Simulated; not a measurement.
# Yb3Au3In3, PBE: a self-consistent calculation at fixed positions

Program: an electronic-structure code (development build), plane waves with its own PAW datasets. The cell is a known structure type with other elements put in, at an estimated volume. It was generated, and needn't be a real material.

## Input

Lengths are in Å, energies in eV and positions fractional. Keys for the starting density, mixing and convergence are left out.

```yaml
crystal:
  lattice:
    - [3.78645543, 6.55833071, 0.0]
    - [-3.78645543, 6.55833071, 0.0]
    - [0.0, 0.0, 3.91335925]
  atoms:
    - { symbol: Yb, position: [0.59365, 0.40635, 0.0] }
    - { symbol: Yb, position: [0.40635, 0.0, 0.0] }
    - { symbol: Yb, position: [0.0, 0.59365, 0.0] }
    - { symbol: Au, position: [0.0, 0.0, 0.0] }
    - { symbol: In, position: [0.2589, 0.7411, 0.5] }
    - { symbol: In, position: [0.7411, 0.0, 0.5] }
    - { symbol: In, position: [0.0, 0.2589, 0.5] }
    - { symbol: Au, position: [0.3333, 0.3334, 0.5] }
    - { symbol: Au, position: [0.6667, 0.6666, 0.5] }
kpoints:
  mp_grid: { grid: [3, 3, 5], shift: [0.0, 0.0, 0.5] }
magnetization:
  spin_polarized: true
scf:
  occupations: { method: methfessel_paxton, width: 0.0637 }
hamiltonian:
  pseudopotentials: { kind: paw }
  xc: pbe
basis:
  ecutwfc: 420
```

## Result

- Free energy: -97632.3131 eV per cell, -10848.0348 eV per atom (its zero depends on the PAW datasets)
- Energy extrapolated to zero smearing: -97632.3129 eV per cell
- Valence electrons: 168
- k-points at the start of the run: 12
- Spin: collinear, with every site's spin moment under 0.01 μB

Electrons near each atom are the smooth valence density's integral over a sphere (radii in Å: Yb 1.40, Au 1.40, In 1.40). The spheres may overlap, only waves up to 11 Å⁻¹ are summed, and the values aren't ionic charges.

| Atom | Electrons |
|---|---|
| Yb 1 | 22.09 |
| Yb 2 | 22.09 |
| Yb 3 | 22.09 |
| Au 4 | 18.06 |
| In 5 | 11.62 |
| In 6 | 11.62 |
| In 7 | 11.62 |
| Au 8 | 17.98 |
| Au 9 | 17.98 |

Long-wave Fourier components of the smooth valence density, as its integral over the cell times exp(-iG·r), in electrons:

| h k l | d, Å | Re | Im |
|---|---|---|---|
| 0 1 0 | 6.558 | -4.38 | 0.00 |
| 1 0 0 | 6.558 | -4.37 | 0.00 |
| 1 1 0 | 6.558 | -4.37 | 0.00 |
| 0 0 1 | 3.913 | 14.5 | 0.00 |
| 1 2 0 | 3.787 | 8.00 | -18.6 |
| 1 -1 0 | 3.787 | 8.00 | -18.6 |
| 2 1 0 | 3.787 | 8.00 | 18.6 |
| 0 1 1 | 3.361 | 6.76 | 0.00 |
| 0 1 -1 | 3.361 | 6.76 | 0.00 |
| 1 0 1 | 3.361 | 6.74 | 0.00 |
| 1 0 -1 | 3.361 | 6.74 | 0.00 |
| 1 1 1 | 3.361 | 6.74 | 0.00 |
| 1 1 -1 | 3.361 | 6.74 | 0.00 |
| 0 2 0 | 3.279 | 22.5 | 0.00 |

This state isn't known to be the ground state.
